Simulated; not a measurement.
# FeF6Sn, PBEsol with spin-orbit coupling: a self-consistent calculation at fixed positions

Program: an electronic-structure code (development build), plane waves with its own PAW datasets. The cell is a known structure type with other elements put in, at an estimated volume. It was generated, and needn't be a real material.

## Input

Lengths are in Å, energies in eV and positions fractional. Keys for the starting density, mixing and convergence are left out.

```yaml
crystal:
  lattice:
    - [5.16052004, 0.0, 0.0]
    - [-2.58026002, 4.46914272, 0.0]
    - [-2.58026002, 1.48971391, 4.55139864]
  atoms:
    - { symbol: Fe, position: [0.5, 0.5, 0.5], spin: 4, spin_axis: [1.0, 0.0, 0.0] }
    - { symbol: F, position: [0.421, 0.981, 0.249] }
    - { symbol: F, position: [0.019, 0.191, 0.249] }
    - { symbol: F, position: [0.809, 0.579, 0.249] }
    - { symbol: F, position: [0.579, 0.019, 0.751] }
    - { symbol: F, position: [0.981, 0.809, 0.751] }
    - { symbol: F, position: [0.191, 0.421, 0.751] }
    - { symbol: Sn, position: [0.0, 0.0, 0.0] }
kpoints:
  mp_grid: { grid: [4, 4, 4], shift: [0.0, 0.0, 0.0] }
magnetization:
  noncollinear: true
  spin_orbit: true
scf:
  occupations: { method: cold, width: 0.0809 }
hamiltonian:
  pseudopotentials: { kind: paw_fr }
  xc: pbesol
basis:
  ecutwfc: 420
```

## Result

- Free energy: -15202.8533 eV per cell, -1900.3567 eV per atom (its zero depends on the PAW datasets)
- Energy extrapolated to zero smearing: -15202.8546 eV per cell
- Valence electrons: 72
- k-points at the start of the run: 36
- Spin: spinor wavefunctions
- Total spin moment of the cell: about (3.7, -1.5, 0.1) μB

Electrons near each atom are the smooth valence density's integral over a sphere (radii in Å: Fe 1.40, F 0.96, Sn 1.40). The spheres may overlap, only waves up to 11 Å⁻¹ are summed, and the values aren't ionic charges. The spin moments are the program's own, under a smooth weight round each atom that overlaps its neighbours', so an atom can show some of a neighbour's spin and they needn't add up to the total.

| Atom | Electrons | Spin moment (x, y, z), μB |
|---|---|---|
| Fe 1 | 14.53 | 3.25, -1.36, 0.08 |
| F 2 | 6.70 | 0.06, -0.02, 0.00 |
| F 3 | 6.70 | 0.05, -0.02, 0.00 |
| F 4 | 6.70 | 0.06, -0.02, 0.00 |
| F 5 | 6.70 | 0.06, -0.02, 0.00 |
| F 6 | 6.70 | 0.05, -0.02, 0.00 |
| F 7 | 6.70 | 0.06, -0.02, 0.00 |
| Sn 8 | 13.05 | 0.01, 0.00, 0.00 |

Long-wave Fourier components of the smooth valence density, as its integral over the cell times exp(-iG·r), in electrons:

| h k l | d, Å | Re | Im |
|---|---|---|---|
| 0 0 1 | 4.551 | -2.56 | 0.00 |
| 0 1 0 | 4.247 | 3.03 | 0.00 |
| 1 0 0 | 4.247 | 3.04 | 0.00 |
| 1 -1 -1 | 4.247 | 3.00 | 0.00 |
| 0 1 1 | 3.739 | 17.6 | 0.00 |
| 1 0 -1 | 3.739 | 17.6 | 0.00 |
| 1 -1 0 | 3.739 | 17.6 | 0.00 |
| 0 1 -1 | 2.713 | 21.4 | 0.00 |
| 1 0 1 | 2.713 | 21.4 | 0.00 |
| 1 -1 -2 | 2.713 | 21.4 | 0.00 |
| 1 1 0 | 2.580 | 4.16 | 0.00 |
| 1 -2 -1 | 2.580 | 4.22 | 0.00 |
| 2 -1 -1 | 2.580 | 4.22 | 0.00 |
| 0 1 2 | 2.330 | -7.62 | 0.00 |

This state isn't known to be the ground state.
